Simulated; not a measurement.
# Si2Pt2Th, r2SCAN with spin-orbit coupling: a self-consistent calculation at fixed positions

Program: an electronic-structure code (development build), plane waves with its own PAW datasets. The cell matches entry 1538199 of the Crystallography Open Database, at 1.050 times its volume per atom.

## Input

Lengths are in Å, energies in eV and positions fractional. Keys for the starting density, mixing and convergence are left out.

```yaml
crystal:
  lattice:
    - [0.0, 4.324818, 0.0]
    - [4.324818, 0.0, 0.0]
    - [2.162409, 2.162409, -4.972356]
  atoms:
    - { symbol: Si, position: [0.375, 0.375, 0.25] }
    - { symbol: Si, position: [0.625, 0.625, 0.75] }
    - { symbol: Pt, position: [0.75, 0.25, 0.5] }
    - { symbol: Pt, position: [0.25, 0.75, 0.5] }
    - { symbol: Th, position: [0.0, 0.0, 0.0] }
kpoints:
  mp_grid: { grid: [5, 5, 4], shift: [0.0, 0.0, 0.0] }
magnetization:
  noncollinear: true
  spin_orbit: true
scf:
  occupations: { method: fermi_dirac, width: 0.0252 }
hamiltonian:
  pseudopotentials: { kind: paw_fr }
  xc: r2scan
basis:
  ecutwfc: 500
```

## Result

- Free energy: -39520.2087 eV per cell, -7904.0417 eV per atom (its zero depends on the PAW datasets)
- Energy extrapolated to zero smearing: -39520.2070 eV per cell
- Valence electrons: 56
- k-points at the start of the run: 33
- Spin: spinor wavefunctions, with every site's spin moment under 0.01 μB

Electrons near each atom are the smooth valence density's integral over a sphere (radii in Å: Si 1.40, Pt 1.40, Th 1.40). The spheres may overlap, only waves up to 11 Å⁻¹ are summed, and the values aren't ionic charges.

| Atom | Electrons |
|---|---|
| Si 1 | 3.68 |
| Si 2 | 3.68 |
| Pt 3 | 17.21 |
| Pt 4 | 17.21 |
| Th 5 | 8.42 |

Long-wave Fourier components of the smooth valence density, as its integral over the cell times exp(-iG·r), in electrons:

| h k l | d, Å | Re | Im |
|---|---|---|---|
| 0 0 1 | 4.972 | -22.1 | 0.00 |
| 0 1 0 | 3.966 | 3.20 | 0.00 |
| 0 1 1 | 3.966 | 3.20 | 0.00 |
| 1 0 0 | 3.966 | 3.20 | 0.00 |
| 1 0 1 | 3.966 | 3.20 | 0.00 |
| 1 1 1 | 3.058 | -16.1 | 0.00 |
| 1 -1 0 | 3.058 | -16.1 | 0.00 |
| 0 1 2 | 2.631 | 3.65 | 0.00 |
| 0 1 -1 | 2.631 | 3.65 | 0.00 |
| 1 0 2 | 2.631 | 3.65 | 0.00 |
| 1 0 -1 | 2.631 | 3.65 | 0.00 |
| 1 1 0 | 2.605 | 21.4 | 0.00 |
| 1 1 2 | 2.605 | 21.4 | 0.00 |
| 1 -1 1 | 2.605 | 21.4 | 0.00 |

This state isn't known to be the ground state.
